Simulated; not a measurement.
# WP6Cs2, a composed functional: a self-consistent calculation at fixed positions

Program: an electronic-structure code (development build), plane waves with its own PAW datasets. The cell is a known structure type with other elements put in, at an estimated volume. It was generated, and needn't be a real material.

## Input

Lengths are in Å, energies in eV and positions fractional. Keys for the starting density, mixing and convergence are left out.

```yaml
crystal:
  lattice:
    - [0.0, 4.76195291, 4.76195291]
    - [4.76195291, 0.0, 4.76195291]
    - [4.76195291, 4.76195291, 0.0]
  atoms:
    - { symbol: W, position: [0.0, 0.0, 0.0] }
    - { symbol: P, position: [0.76322, 0.23678, 0.23678] }
    - { symbol: P, position: [0.23678, 0.76322, 0.23678] }
    - { symbol: P, position: [0.23678, 0.76322, 0.76322] }
    - { symbol: P, position: [0.76322, 0.23678, 0.76322] }
    - { symbol: P, position: [0.23678, 0.23678, 0.76322] }
    - { symbol: P, position: [0.76322, 0.76322, 0.23678] }
    - { symbol: Cs, position: [0.25, 0.25, 0.25] }
    - { symbol: Cs, position: [0.75, 0.75, 0.75] }
kpoints:
  mp_grid: { grid: [4, 4, 4], shift: [0.0, 0.0, 0.0] }
magnetization:
  spin_polarized: false
scf:
  occupations: { method: fermi_dirac }
  lower_state_search: "off"
hamiltonian:
  pseudopotentials: { kind: paw }
  xc:
    exchange: { pbe: { weight: 1.0, kappa: 0.782, mu: 0.1324 } }
    correlation: lda
basis:
  ecutwfc: 420
```

## Result

- Free energy: -26158.5756 eV per cell, -2906.5084 eV per atom (its zero depends on the PAW datasets)
- Energy extrapolated to zero smearing: -26158.4887 eV per cell
- Valence electrons: 62
- k-points at the start of the run: 8
- Spin: not polarised

Electrons near each atom are the smooth valence density's integral over a sphere (radii in Å: W 1.40, P 1.39, Cs 1.40). The spheres may overlap, only waves up to 11 Å⁻¹ are summed, and the values aren't ionic charges.

| Atom | Electrons |
|---|---|
| W 1 | 13.40 |
| P 2 | 4.39 |
| P 3 | 4.39 |
| P 4 | 4.39 |
| P 5 | 4.39 |
| P 6 | 4.39 |
| P 7 | 4.39 |
| Cs 8 | 6.78 |
| Cs 9 | 6.78 |

Long-wave Fourier components of the smooth valence density, as its integral over the cell times exp(-iG·r), in electrons:

| h k l | d, Å | Re | Im |
|---|---|---|---|
| 0 0 1 | 5.499 | 13.2 | 0.00 |
| 0 1 0 | 5.499 | 13.2 | 0.00 |
| 1 0 0 | 5.499 | 13.2 | 0.00 |
| 1 1 1 | 5.499 | 13.2 | 0.00 |
| 0 1 1 | 4.762 | 6.18 | 0.00 |
| 1 0 1 | 4.762 | 6.18 | 0.00 |
| 1 1 0 | 4.762 | 6.18 | 0.00 |
| 0 1 -1 | 3.367 | 11.5 | 0.00 |
| 1 0 -1 | 3.367 | 11.5 | 0.00 |
| 1 1 2 | 3.367 | 11.5 | 0.00 |
| 1 2 1 | 3.367 | 11.5 | 0.00 |
| 1 -1 0 | 3.367 | 11.5 | 0.00 |
| 2 1 1 | 3.367 | 11.5 | 0.00 |
| 0 1 2 | 2.872 | 6.68 | 0.00 |

This state isn't known to be the ground state.
